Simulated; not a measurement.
# O3Ge, PBE: a self-consistent calculation at fixed positions

Program: an electronic-structure code (development build), plane waves with its own PAW datasets. The system is an isolated atom, molecule or cluster in a periodic box.

## Input

Lengths are in Å, energies in eV and positions fractional. Keys for the starting density, mixing and convergence are left out.

```yaml
crystal:
  lattice:
    - [13.169953, 0.0, 0.0]
    - [0.0, 13.169953, 0.0]
    - [0.0, 0.0, 13.169953]
  atoms:
    - { symbol: O, position: [0.450770544, 0.585267925, 0.5] }
    - { symbol: Ge, position: [0.5, 0.5, 0.5] }
    - { symbol: O, position: [0.598458911, 0.5, 0.5] }
    - { symbol: O, position: [0.450770544, 0.414732075, 0.5] }
kpoints:
  mp_grid: { grid: [1, 1, 1], shift: [0.0, 0.0, 0.0] }
magnetization:
  spin_polarized: false
scf:
  occupations: { method: fermi_dirac }
  lower_state_search: "off"
hamiltonian:
  pseudopotentials: { kind: paw }
  xc: pbe
basis:
  ecutwfc: 420
```

## Result

- Free energy: -5969.0209 eV per cell, -1492.2552 eV per atom (its zero depends on the PAW datasets)
- Energy extrapolated to zero smearing: -5968.8742 eV per cell
- Valence electrons: 32
- k-points at the start of the run: 1
- Spin: not polarised

Electrons near each atom are the smooth valence density's integral over a sphere (radii in Å: O 0.95, Ge 1.40). The spheres may overlap, only waves up to 11 Å⁻¹ are summed, and the values aren't ionic charges.

| Atom | Electrons |
|---|---|
| O 1 | 6.36 |
| Ge 2 | 21.31 |
| O 3 | 6.36 |
| O 4 | 6.36 |

Long-wave Fourier components of the smooth valence density, as its integral over the cell times exp(-iG·r), in electrons:

| h k l | d, Å | Re | Im |
|---|---|---|---|
| 0 0 1 | 13.170 | -31.4 | 0.00 |
| 0 1 0 | 13.170 | -29.6 | 0.00 |
| 1 0 0 | 13.170 | -29.6 | -0.18 |
| 0 1 1 | 9.313 | 29.1 | 0.00 |
| 0 1 -1 | 9.313 | 29.1 | 0.00 |
| 1 0 1 | 9.313 | 29.1 | 0.18 |
| 1 0 -1 | 9.313 | 29.1 | 0.18 |
| 1 1 0 | 9.313 | 27.4 | -0.35 |
| 1 -1 0 | 9.313 | 27.4 | -0.35 |
| 1 1 1 | 7.604 | -26.9 | 0.34 |
| 1 1 -1 | 7.604 | -26.9 | 0.34 |
| 1 -1 1 | 7.604 | -26.9 | 0.34 |
| 1 -1 -1 | 7.604 | -26.9 | 0.34 |
| 0 0 2 | 6.585 | 29.7 | 0.00 |

This state isn't known to be the ground state.
